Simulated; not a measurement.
# KAs4O6Br, PBE: a self-consistent calculation at fixed positions

Program: an electronic-structure code (development build), plane waves with its own PAW datasets. The cell is strained, with displaced atoms. It was generated, and needn't be a real material.

## Input

Lengths are in Å, energies in eV and positions fractional. Keys for the starting density, mixing and convergence are left out.

```yaml
crystal:
  lattice:
    - [5.345139, -0.015136, -0.008803]
    - [-2.685678, 4.639148, 0.013075]
    - [-0.014996, 0.017061, 9.110018]
  atoms:
    - { symbol: K, position: [0.007887, 0.993783, 0.524887] }
    - { symbol: As, position: [0.342353, 0.61025, 0.208121] }
    - { symbol: As, position: [0.663397, 0.297587, 0.206103] }
    - { symbol: As, position: [0.36747, 0.711905, 0.799786] }
    - { symbol: As, position: [0.673274, 0.383453, 0.784927] }
    - { symbol: O, position: [0.463888, 0.973983, 0.325763] }
    - { symbol: O, position: [0.539133, 0.498571, 0.313351] }
    - { symbol: O, position: [0.977273, 0.51498, 0.318037] }
    - { symbol: O, position: [0.024224, 0.508602, 0.691439] }
    - { symbol: O, position: [0.548202, 0.52314, 0.679869] }
    - { symbol: O, position: [0.491019, 0.014904, 0.674267] }
    - { symbol: Br, position: [0.001098, 0.02983, 0.990205] }
kpoints:
  mp_grid: { grid: [4, 4, 2], shift: [0.5, 0.5, 0.0] }
magnetization:
  spin_polarized: false
scf:
  occupations: { method: fermi_dirac }
  lower_state_search: "off"
hamiltonian:
  pseudopotentials: { kind: paw }
  xc: pbe
total_charge: -1
basis:
  ecutwfc: 420
```

## Result

- Free energy: -27141.3001 eV per cell, -2261.7750 eV per atom (its zero depends on the PAW datasets)
- Energy extrapolated to zero smearing: -27141.2281 eV per cell
- Valence electrons: 113
- k-points at the start of the run: 16
- Spin: not polarised

Electrons near each atom are the smooth valence density's integral over a sphere (radii in Å: K 1.40, As 1.40, O 0.95, Br 1.40). The spheres may overlap, only waves up to 11 Å⁻¹ are summed, and the values aren't ionic charges.

| Atom | Electrons |
|---|---|
| K 1 | 7.81 |
| As 2 | 14.61 |
| As 3 | 14.98 |
| As 4 | 14.56 |
| As 5 | 15.65 |
| O 6 | 5.65 |
| O 7 | 5.83 |
| O 8 | 5.69 |
| O 9 | 5.73 |
| O 10 | 5.97 |
| O 11 | 5.70 |
| Br 12 | 6.05 |

Long-wave Fourier components of the smooth valence density, as its integral over the cell times exp(-iG·r), in electrons:

| h k l | d, Å | Re | Im |
|---|---|---|---|
| 0 0 1 | 9.110 | -1.36 | 1.69 |
| 1 -1 0 | 4.641 | -18.7 | -2.50 |
| 0 1 0 | 4.631 | -24.1 | 1.08 |
| 1 0 0 | 4.618 | -25.5 | 3.00 |
| 0 0 2 | 4.555 | -50.8 | -1.50 |
| 1 -1 -1 | 4.143 | -5.47 | 3.41 |
| 0 1 1 | 4.135 | -10.5 | 0.95 |
| 1 -1 1 | 4.127 | 0.59 | 5.02 |
| 0 1 -1 | 4.122 | 1.50 | -3.33 |
| 1 0 -1 | 4.121 | -2.78 | -1.07 |
| 1 0 1 | 4.118 | -5.33 | 0.20 |
| 1 -1 -2 | 3.259 | 26.6 | 4.42 |
| 0 1 2 | 3.254 | 28.8 | -1.20 |
| 1 0 -2 | 3.245 | 31.9 | -2.18 |

This state isn't known to be the ground state.
